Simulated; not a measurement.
# I2ZnSnS4, a composed functional: a self-consistent calculation at fixed positions

Program: an electronic-structure code (development build), plane waves with its own PAW datasets. The cell is a known structure type with other elements put in, at an estimated volume. It was generated, and needn't be a real material.

## Input

Lengths are in Å, energies in eV and positions fractional. Keys for the starting density, mixing and convergence are left out.

```yaml
crystal:
  lattice:
    - [0.0, 6.145883, 0.0]
    - [6.145883, 0.0, 0.0]
    - [3.072942, 3.072942, -6.135252]
  atoms:
    - { symbol: I, position: [0.0, 0.0, 0.0] }
    - { symbol: I, position: [0.75, 0.25, 0.5] }
    - { symbol: Zn, position: [0.25, 0.75, 0.5] }
    - { symbol: Sn, position: [0.5, 0.5, 0.0] }
    - { symbol: S, position: [0.37161, 0.88441, 0.74358] }
    - { symbol: S, position: [0.11559, 0.11519, 0.25642] }
    - { symbol: S, position: [0.88481, 0.37201, 0.74358] }
    - { symbol: S, position: [0.62799, 0.62839, 0.25642] }
kpoints:
  mp_grid: { grid: [4, 4, 3], shift: [0.0, 0.0, 0.5] }
magnetization:
  spin_polarized: false
scf:
  occupations: { method: fermi_dirac }
  lower_state_search: "off"
hamiltonian:
  pseudopotentials: { kind: paw }
  xc: { exchange: r2scan, correlation: pbe }
basis:
  ecutwfc: 500
```

## Result

- Free energy: -28036.0118 eV per cell, -3504.5015 eV per atom (its zero depends on the PAW datasets)
- Energy extrapolated to zero smearing: -28035.9206 eV per cell
- Valence electrons: 84
- k-points at the start of the run: 26
- Spin: not polarised

Electrons near each atom are the smooth valence density's integral over a sphere (radii in Å: I 1.40, Zn 1.40, Sn 1.40, S 1.32). The spheres may overlap, only waves up to 11 Å⁻¹ are summed, and the values aren't ionic charges.

| Atom | Electrons |
|---|---|
| I 1 | 15.02 |
| I 2 | 15.03 |
| Zn 3 | 10.82 |
| Sn 4 | 12.00 |
| S 5 | 5.24 |
| S 6 | 5.24 |
| S 7 | 5.24 |
| S 8 | 5.24 |

Long-wave Fourier components of the smooth valence density, as its integral over the cell times exp(-iG·r), in electrons:

| h k l | d, Å | Re | Im |
|---|---|---|---|
| 0 0 1 | 6.135 | 0.29 | 0.00 |
| 0 1 1 | 5.495 | 3.24 | 3.64 |
| 1 0 1 | 5.495 | 3.24 | -3.64 |
| 0 1 0 | 5.495 | 3.24 | -3.64 |
| 1 0 0 | 5.495 | 3.24 | 3.64 |
| 1 -1 0 | 4.346 | 0.55 | 0.00 |
| 1 1 1 | 4.346 | 0.55 | 0.00 |
| 1 -1 1 | 3.546 | 41.0 | -13.3 |
| 1 -1 -1 | 3.546 | 41.0 | 13.3 |
| 1 1 0 | 3.546 | 41.0 | -13.3 |
| 1 1 2 | 3.546 | 41.0 | 13.3 |
| 0 1 2 | 3.405 | 1.78 | -2.17 |
| 0 1 -1 | 3.405 | 1.78 | 2.17 |
| 1 0 2 | 3.405 | 1.78 | 2.17 |

This state isn't known to be the ground state.
